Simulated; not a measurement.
# Ga2Ir2H2, PBE: a self-consistent calculation at fixed positions

Program: an electronic-structure code (development build), plane waves with its own PAW datasets. The cell is a known structure type with other elements put in, then strained and with its atoms displaced. It was generated, and needn't be a real material.

## Input

Lengths are in Å, energies in eV and positions fractional. Keys for the starting density, mixing and convergence are left out.

```yaml
crystal:
  lattice:
    - [4.023278, -0.018531, 0.002913]
    - [-2.027687, 3.505489, 0.014124]
    - [0.003754, 0.023179, 5.192672]
  atoms:
    - { symbol: Ga, position: [0.315353, 0.645663, 0.760128] }
    - { symbol: Ga, position: [0.651236, 0.331861, 0.255852] }
    - { symbol: Ir, position: [0.355272, 0.693246, 0.274461] }
    - { symbol: Ir, position: [0.657067, 0.347908, 0.757365] }
    - { symbol: H, position: [0.016339, 0.985432, 0.003961] }
    - { symbol: H, position: [0.948291, 0.951826, 0.515876] }
kpoints:
  mp_grid: { grid: [5, 5, 4], shift: [0.5, 0.0, 0.0] }
magnetization:
  spin_polarized: false
scf:
  occupations: { method: fermi_dirac }
  lower_state_search: "off"
hamiltonian:
  pseudopotentials: { kind: paw }
  xc: pbe
basis:
  ecutwfc: 420
```

## Result

- Free energy: -31463.1986 eV per cell, -5243.8664 eV per atom (its zero depends on the PAW datasets)
- Energy extrapolated to zero smearing: -31463.1395 eV per cell
- Valence electrons: 62
- k-points at the start of the run: 51
- Spin: not polarised

Electrons near each atom are the smooth valence density's integral over a sphere (radii in Å: Ga 1.40, Ir 1.40, H 0.66). The spheres may overlap, only waves up to 11 Å⁻¹ are summed, and the values aren't ionic charges.

| Atom | Electrons |
|---|---|
| Ga 1 | 12.78 |
| Ga 2 | 12.77 |
| Ir 3 | 16.20 |
| Ir 4 | 16.22 |
| H 5 | 0.44 |
| H 6 | 0.45 |

Long-wave Fourier components of the smooth valence density, as its integral over the cell times exp(-iG·r), in electrons:

| h k l | d, Å | Re | Im |
|---|---|---|---|
| 0 0 1 | 5.192 | -1.19 | 0.19 |
| 1 -1 0 | 3.501 | -17.7 | -1.34 |
| 0 1 0 | 3.496 | -20.1 | 0.89 |
| 1 0 0 | 3.473 | -21.5 | -0.33 |
| 0 1 1 | 2.912 | 2.15 | -4.44 |
| 1 -1 -1 | 2.907 | -0.81 | -2.04 |
| 1 -1 1 | 2.899 | 1.76 | 0.01 |
| 1 0 1 | 2.895 | 0.48 | 2.76 |
| 0 1 -1 | 2.888 | -1.87 | 2.13 |
| 1 0 -1 | 2.879 | 0.80 | -1.70 |
| 0 0 2 | 2.596 | -32.2 | 4.91 |
| 0 1 2 | 2.093 | 12.7 | -1.68 |
| 1 -1 -2 | 2.089 | 13.9 | 2.86 |
| 1 0 2 | 2.085 | 16.1 | -1.91 |

This state isn't known to be the ground state.
